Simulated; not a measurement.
# CH3Br, PBE: a self-consistent calculation at fixed positions

Program: an electronic-structure code (development build), plane waves with its own PAW datasets. The system is an isolated atom, molecule or cluster in a periodic box.

## Input

Lengths are in Å, energies in eV and positions fractional. Keys for the starting density, mixing and convergence are left out.

```yaml
crystal:
  lattice:
    - [10.729667, 0.0, 0.0]
    - [0.0, 10.660912, 0.0]
    - [0.0, 0.0, 10.766667]
  atoms:
    - { symbol: C, position: [0.510731411, 0.499744458, 0.513847313] }
    - { symbol: H, position: [0.478743767, 0.404960399, 0.513425322] }
    - { symbol: H, position: [0.51938231, 0.546723212, 0.599017329] }
    - { symbol: H, position: [0.597634578, 0.489851235, 0.469976255] }
    - { symbol: Br, position: [0.402365422, 0.595039601, 0.400982671] }
kpoints:
  mp_grid: { grid: [1, 1, 1], shift: [0.0, 0.0, 0.0] }
magnetization:
  spin_polarized: false
scf:
  occupations: { method: fixed }
  lower_state_search: "off"
hamiltonian:
  pseudopotentials: { kind: paw }
  xc: pbe
basis:
  ecutwfc: 420
```

## Result

- Free energy: -3082.3623 eV per cell, -616.4725 eV per atom (its zero depends on the PAW datasets)
- Valence electrons: 14
- k-points at the start of the run: 1
- Spin: not polarised

Electrons near each atom are the smooth valence density's integral over a sphere (radii in Å: C 1.06, H 0.66, Br 1.40). The spheres may overlap, only waves up to 11 Å⁻¹ are summed, and the values aren't ionic charges.

| Atom | Electrons |
|---|---|
| C 1 | 4.50 |
| H 2 | 0.90 |
| H 3 | 0.92 |
| H 4 | 0.93 |
| Br 5 | 6.15 |

Long-wave Fourier components of the smooth valence density, as its integral over the cell times exp(-iG·r), in electrons:

| h k l | d, Å | Re | Im |
|---|---|---|---|
| 0 0 1 | 10.767 | -11.8 | -3.10 |
| 1 0 0 | 10.730 | -11.8 | -3.06 |
| 0 1 0 | 10.661 | -11.9 | 3.42 |
| 1 0 1 | 7.600 | 8.03 | 4.39 |
| 1 0 -1 | 7.600 | 12.1 | 0.00 |
| 0 1 1 | 7.575 | 12.0 | -0.22 |
| 0 1 -1 | 7.575 | 8.20 | -4.77 |
| 1 1 0 | 7.563 | 12.0 | -0.36 |
| 1 -1 0 | 7.563 | 8.21 | 4.75 |
| 1 1 1 | 6.189 | -10.0 | -2.32 |
| 1 1 -1 | 6.189 | -10.3 | 2.94 |
| 1 -1 1 | 6.189 | -4.21 | -3.88 |
| 1 -1 -1 | 6.189 | -10.3 | -2.86 |
| 0 0 2 | 5.383 | 6.94 | 3.83 |

This state isn't known to be the ground state.
